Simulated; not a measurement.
# Y3Pt3Mg3, a composed functional: a self-consistent calculation at fixed positions

Program: an electronic-structure code (development build), plane waves with its own PAW datasets. The cell is a known structure type with other elements put in, at an estimated volume. It was generated, and needn't be a real material.

## Input

Lengths are in Å, energies in eV and positions fractional. Keys for the starting density, mixing and convergence are left out.

```yaml
crystal:
  lattice:
    - [3.757082, 6.507456, 0.0]
    - [-3.757082, 6.507456, 0.0]
    - [0.0, 0.0, 4.058688]
  atoms:
    - { symbol: "Y", position: [0.595, 0.405, 0.5] }
    - { symbol: "Y", position: [0.405, 0.0, 0.5] }
    - { symbol: "Y", position: [0.0, 0.595, 0.5] }
    - { symbol: Pt, position: [0.3333, 0.3334, 0.0] }
    - { symbol: Pt, position: [0.6667, 0.6666, 0.0] }
    - { symbol: Pt, position: [0.0, 0.0, 0.5] }
    - { symbol: Mg, position: [0.25, 0.75, 0.0] }
    - { symbol: Mg, position: [0.75, 0.0, 0.0] }
    - { symbol: Mg, position: [0.0, 0.25, 0.0] }
kpoints:
  mp_grid: { grid: [2, 2, 3], shift: [0, 0, 0] }
magnetization:
  spin_polarized: false
scf:
  occupations: { method: gaussian, width: 0.0923 }
hamiltonian:
  pseudopotentials: { kind: paw }
  xc:
    exchange: hjs_pbesol
    correlation: pbesol
    exx: { coeff: 0.247, omega: 0.198 }
basis:
  ecutwfc: 420
```

## Result

The hybrid ran on the mesh above. Its free energy and density were then corrected to a 3×3×5 mesh, by adding the change that a PBEsol run showed between the two meshes.

- Free energy: -54456.7631 eV per cell, -6050.7515 eV per atom (its zero depends on the PAW datasets)
- Valence electrons: 117
- k-points at the start of the run: 6
- Spin: not polarised

Electrons near each atom are the smooth valence density's integral over a sphere (radii in Å: Y 1.40, Pt 1.40, Mg 1.40). The spheres may overlap, only waves up to 11 Å⁻¹ are summed, and the values aren't ionic charges.

| Atom | Electrons |
|---|---|
| Y 1 | 8.78 |
| Y 2 | 8.78 |
| Y 3 | 8.78 |
| Pt 4 | 17.02 |
| Pt 5 | 17.02 |
| Pt 6 | 17.08 |
| Mg 7 | 9.07 |
| Mg 8 | 9.07 |
| Mg 9 | 9.07 |

Long-wave Fourier components of the smooth valence density, as its integral over the cell times exp(-iG·r), in electrons:

| h k l | d, Å | Re | Im |
|---|---|---|---|
| 0 1 0 | 6.508 | 3.14 | 0.00 |
| 1 0 0 | 6.508 | 3.16 | 0.00 |
| 1 1 0 | 6.508 | 3.16 | 0.00 |
| 0 0 1 | 4.059 | 16.8 | 0.00 |
| 1 2 0 | 3.757 | 22.9 | 2.25 |
| 1 -1 0 | 3.757 | 22.9 | 2.25 |
| 2 1 0 | 3.757 | 22.9 | -2.25 |
| 0 1 1 | 3.444 | -13.1 | 0.00 |
| 0 1 -1 | 3.444 | -13.1 | 0.00 |
| 1 0 1 | 3.444 | -13.1 | 0.00 |
| 1 0 -1 | 3.444 | -13.1 | 0.00 |
| 1 1 1 | 3.444 | -13.1 | 0.00 |
| 1 1 -1 | 3.444 | -13.1 | 0.00 |
| 0 2 0 | 3.254 | 2.50 | 0.00 |

This state isn't known to be the ground state.
